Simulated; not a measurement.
# Ni3Ga, r2SCAN: a self-consistent calculation at fixed positions

Program: an electronic-structure code (development build), plane waves with its own PAW datasets. The cell is a known structure type with other elements put in, at an estimated volume. It was generated, and needn't be a real material.

## Input

Lengths are in Å, energies in eV and positions fractional. Keys for the starting density, mixing and convergence are left out.

```yaml
crystal:
  lattice:
    - [3.56419721, 0.0, 0.0]
    - [0.0, 3.56419721, 0.0]
    - [0.0, 0.0, 3.56419721]
  atoms:
    - { symbol: Ni, position: [0.0, 0.5, 0.5] }
    - { symbol: Ni, position: [0.5, 0.0, 0.5] }
    - { symbol: Ni, position: [0.5, 0.5, 0.0] }
    - { symbol: Ga, position: [0.0, 0.0, 0.0] }
kpoints:
  mp_grid: { grid: [5, 5, 5], shift: [0.5, 0.5, 0.5] }
magnetization:
  spin_polarized: false
scf:
  occupations: { method: gaussian, width: 0.172 }
  lower_state_search: "off"
hamiltonian:
  pseudopotentials: { kind: paw }
  xc: r2scan
basis:
  ecutwfc: 500
```

## Result

- Free energy: -21327.2148 eV per cell, -5331.8037 eV per atom (its zero depends on the PAW datasets)
- Energy extrapolated to zero smearing: -21327.1798 eV per cell
- Valence electrons: 67
- k-points at the start of the run: 10
- Spin: not polarised

Electrons near each atom are the smooth valence density's integral over a sphere (radii in Å: Ni 1.38, Ga 1.40). The spheres may overlap, only waves up to 11 Å⁻¹ are summed, and the values aren't ionic charges.

| Atom | Electrons |
|---|---|
| Ni 1 | 17.98 |
| Ni 2 | 17.98 |
| Ni 3 | 17.98 |
| Ga 4 | 12.53 |

Long-wave Fourier components of the smooth valence density, as its integral over the cell times exp(-iG·r), in electrons:

| h k l | d, Å | Re | Im |
|---|---|---|---|
| 0 0 1 | 3.564 | -4.80 | 0.00 |
| 0 1 0 | 3.564 | -4.80 | 0.00 |
| 1 0 0 | 3.564 | -4.80 | 0.00 |
| 0 1 1 | 2.520 | -4.20 | 0.00 |
| 0 1 -1 | 2.520 | -4.20 | 0.00 |
| 1 0 1 | 2.520 | -4.20 | 0.00 |
| 1 0 -1 | 2.520 | -4.20 | 0.00 |
| 1 1 0 | 2.520 | -4.20 | 0.00 |
| 1 -1 0 | 2.520 | -4.20 | 0.00 |
| 1 1 1 | 2.058 | 39.2 | 0.00 |
| 1 1 -1 | 2.058 | 39.2 | 0.00 |
| 1 -1 1 | 2.058 | 39.2 | 0.00 |
| 1 -1 -1 | 2.058 | 39.2 | 0.00 |
| 0 0 2 | 1.782 | 34.6 | 0.00 |

This state isn't known to be the ground state.
